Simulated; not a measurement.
# Mg6Au2, r2SCAN: a self-consistent calculation at fixed positions

Program: an electronic-structure code (development build), plane waves with its own PAW datasets. The cell is a known structure type with other elements put in, at an estimated volume. It was generated, and needn't be a real material.

## Input

Lengths are in Å, energies in eV and positions fractional. Keys for the starting density, mixing and convergence are left out.

```yaml
crystal:
  lattice:
    - [4.59318, 0.0, 0.0]
    - [-2.29659, 3.977812, 0.0]
    - [0.0, 0.0, 8.351418]
  atoms:
    - { symbol: Mg, position: [0.0, 0.0, 0.25] }
    - { symbol: Mg, position: [0.0, 0.0, 0.75] }
    - { symbol: Au, position: [0.3333, 0.6667, 0.25] }
    - { symbol: Au, position: [0.6666, 0.3333, 0.75] }
    - { symbol: Mg, position: [0.3333, 0.6667, 0.583] }
    - { symbol: Mg, position: [0.6666, 0.3333, 0.083] }
    - { symbol: Mg, position: [0.3333, 0.6667, 0.917] }
    - { symbol: Mg, position: [0.6667, 0.3334, 0.417] }
kpoints:
  mp_grid: { grid: [5, 5, 2], shift: [0.0, 0.0, 0.0] }
magnetization:
  spin_polarized: false
scf:
  occupations: { method: gaussian, width: 0.0256 }
  lower_state_search: "off"
hamiltonian:
  pseudopotentials: { kind: paw }
  xc: r2scan
basis:
  ecutwfc: 500
```

## Result

- Free energy: -37888.7520 eV per cell, -4736.0940 eV per atom (its zero depends on the PAW datasets)
- Energy extrapolated to zero smearing: -37888.7514 eV per cell
- Valence electrons: 98
- k-points at the start of the run: 26
- Spin: not polarised

Electrons near each atom are the smooth valence density's integral over a sphere (radii in Å: Mg 1.40, Au 1.40). The spheres may overlap, only waves up to 11 Å⁻¹ are summed, and the values aren't ionic charges.

| Atom | Electrons |
|---|---|
| Mg 1 | 9.15 |
| Mg 2 | 9.15 |
| Au 3 | 18.04 |
| Au 4 | 18.04 |
| Mg 5 | 9.01 |
| Mg 6 | 9.01 |
| Mg 7 | 9.01 |
| Mg 8 | 9.01 |

Long-wave Fourier components of the smooth valence density, as its integral over the cell times exp(-iG·r), in electrons:

| h k l | d, Å | Re | Im |
|---|---|---|---|
| 0 0 2 | 4.176 | -29.5 | 0.00 |
| 0 1 0 | 3.978 | -14.4 | 0.00 |
| 1 0 0 | 3.978 | -14.4 | -0.01 |
| 1 -1 0 | 3.978 | -14.4 | -0.01 |
| 0 1 1 | 3.591 | 10.1 | 0.00 |
| 0 1 -1 | 3.591 | -10.1 | 0.00 |
| 1 0 1 | 3.591 | -10.1 | -0.01 |
| 1 0 -1 | 3.591 | 10.1 | 0.00 |
| 1 -1 1 | 3.591 | 10.1 | 0.00 |
| 1 -1 -1 | 3.591 | -10.1 | 0.00 |
| 0 1 2 | 2.880 | -9.71 | 0.00 |
| 0 1 -2 | 2.880 | -9.70 | 0.00 |
| 1 0 2 | 2.880 | -9.70 | 0.01 |
| 1 0 -2 | 2.880 | -9.70 | 0.00 |

This state isn't known to be the ground state.
